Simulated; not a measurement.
# CaMg2Sb2, PBE: a self-consistent calculation at fixed positions

Program: an electronic-structure code (development build), plane waves with its own PAW datasets. The cell matches entry 7221200 of the Crystallography Open Database, at 0.978 times its volume per atom.

## Input

Lengths are in Å, energies in eV and positions fractional. Keys for the starting density, mixing and convergence are left out.

```yaml
crystal:
  lattice:
    - [4.626275, 0.0, 0.0]
    - [-2.313137, 4.006473, 0.0]
    - [0.0, 0.0, 7.525142]
  atoms:
    - { symbol: Ca, position: [0.0, 0.0, 0.0] }
    - { symbol: Mg, position: [0.3333, 0.6667, 0.6315] }
    - { symbol: Mg, position: [0.6667, 0.3333, 0.3685] }
    - { symbol: Sb, position: [0.3333, 0.6667, 0.246] }
    - { symbol: Sb, position: [0.6667, 0.3333, 0.754] }
kpoints:
  mp_grid: { grid: [5, 5, 3], shift: [0.0, 0.0, 0.5] }
magnetization:
  spin_polarized: false
scf:
  occupations: { method: gaussian, width: 0.1561 }
  lower_state_search: "off"
hamiltonian:
  pseudopotentials: { kind: paw }
  xc: pbe
basis:
  ecutwfc: 420
```

## Result

- Free energy: -18637.0279 eV per cell, -3727.4056 eV per atom (its zero depends on the PAW datasets)
- Energy extrapolated to zero smearing: -18637.0279 eV per cell
- Valence electrons: 60
- k-points at the start of the run: 24
- Spin: not polarised

Electrons near each atom are the smooth valence density's integral over a sphere (radii in Å: Ca 1.40, Mg 1.40, Sb 1.40). The spheres may overlap, only waves up to 11 Å⁻¹ are summed, and the values aren't ionic charges.

| Atom | Electrons |
|---|---|
| Ca 1 | 8.39 |
| Mg 2 | 8.92 |
| Mg 3 | 8.92 |
| Sb 4 | 13.30 |
| Sb 5 | 13.30 |

Long-wave Fourier components of the smooth valence density, as its integral over the cell times exp(-iG·r), in electrons:

| h k l | d, Å | Re | Im |
|---|---|---|---|
| 0 0 1 | 7.525 | -3.02 | 0.00 |
| 1 0 0 | 4.006 | -12.1 | 0.00 |
| 0 1 0 | 4.006 | -12.1 | 0.00 |
| 1 -1 0 | 4.006 | -12.1 | 0.00 |
| 0 0 2 | 3.763 | -15.8 | 0.00 |
| 1 0 1 | 3.537 | 3.23 | 0.00 |
| 1 0 -1 | 3.537 | 19.1 | 0.00 |
| 0 1 1 | 3.537 | 19.1 | 0.00 |
| 0 1 -1 | 3.537 | 3.23 | 0.00 |
| 1 -1 1 | 3.537 | 19.1 | 0.00 |
| 1 -1 -1 | 3.537 | 3.24 | 0.00 |
| 0 1 2 | 2.743 | 26.3 | 0.00 |
| 0 1 -2 | 2.743 | 1.50 | 0.00 |
| 1 0 2 | 2.743 | 1.50 | 0.00 |

This state isn't known to be the ground state.
